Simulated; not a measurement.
# Mg2C2O6, PBE: a self-consistent calculation at fixed positions

Program: an electronic-structure code (development build), plane waves with its own PAW datasets. The cell matches entry 9000972 of the Crystallography Open Database, at 1.041 times its volume per atom.

## Input

Lengths are in Å, energies in eV and positions fractional. Keys for the starting density, mixing and convergence are left out.

```yaml
crystal:
  lattice:
    - [2.350864, 4.071814, 0.0]
    - [-2.350864, 4.071814, 0.0]
    - [-2.350864, 1.357268, 5.089573]
  atoms:
    - { symbol: Mg, position: [0.0, 0.0, 0.0] }
    - { symbol: Mg, position: [0.5, 0.0, 0.5] }
    - { symbol: C, position: [0.25, 0.5, 0.75] }
    - { symbol: C, position: [0.75, 0.5, 0.25] }
    - { symbol: O, position: [0.5275, 0.2225, 0.75] }
    - { symbol: O, position: [0.25, 0.7775, 0.75] }
    - { symbol: O, position: [0.9725, 0.5, 0.75] }
    - { symbol: O, position: [0.4725, 0.7775, 0.25] }
    - { symbol: O, position: [0.75, 0.2225, 0.25] }
    - { symbol: O, position: [0.0275, 0.5, 0.25] }
kpoints:
  mp_grid: { grid: [5, 5, 4], shift: [0.0, 0.0, 0.5] }
magnetization:
  spin_polarized: false
scf:
  occupations: { method: fermi_dirac }
  lower_state_search: "off"
hamiltonian:
  pseudopotentials: { kind: paw }
  xc: pbe
basis:
  ecutwfc: 420
```

## Result

- Free energy: -7759.5986 eV per cell, -775.9599 eV per atom (its zero depends on the PAW datasets)
- Energy extrapolated to zero smearing: -7759.5986 eV per cell
- Valence electrons: 64
- k-points at the start of the run: 30
- Spin: not polarised

Electrons near each atom are the smooth valence density's integral over a sphere (radii in Å: Mg 1.40, C 1.06, O 0.95). The spheres may overlap, only waves up to 11 Å⁻¹ are summed, and the values aren't ionic charges.

| Atom | Electrons |
|---|---|
| Mg 1 | 9.34 |
| Mg 2 | 9.34 |
| C 3 | 5.74 |
| C 4 | 5.74 |
| O 5 | 5.97 |
| O 6 | 5.97 |
| O 7 | 5.97 |
| O 8 | 5.97 |
| O 9 | 5.97 |
| O 10 | 5.97 |

Long-wave Fourier components of the smooth valence density, as its integral over the cell times exp(-iG·r), in electrons:

| h k l | d, Å | Re | Im |
|---|---|---|---|
| 1 1 1 | 3.593 | 4.00 | 0.00 |
| 1 0 -1 | 3.593 | 4.00 | 0.00 |
| 0 1 0 | 3.593 | 4.00 | 0.00 |
| 0 1 2 | 2.785 | 22.9 | 0.00 |
| 1 1 -1 | 2.785 | 22.9 | 0.00 |
| 1 0 1 | 2.785 | 22.9 | 0.00 |
| 0 0 2 | 2.545 | -14.1 | 0.00 |
| 1 2 1 | 2.351 | 6.00 | 0.00 |
| 1 -1 -1 | 2.351 | 6.00 | 0.00 |
| 2 1 0 | 2.351 | 6.00 | 0.00 |
| 1 2 0 | 2.134 | 15.3 | 0.00 |
| 1 2 2 | 2.134 | -15.3 | 0.00 |
| 2 1 -1 | 2.134 | -15.3 | 0.00 |
| 1 -1 -2 | 2.134 | 15.3 | 0.00 |

This state isn't known to be the ground state.
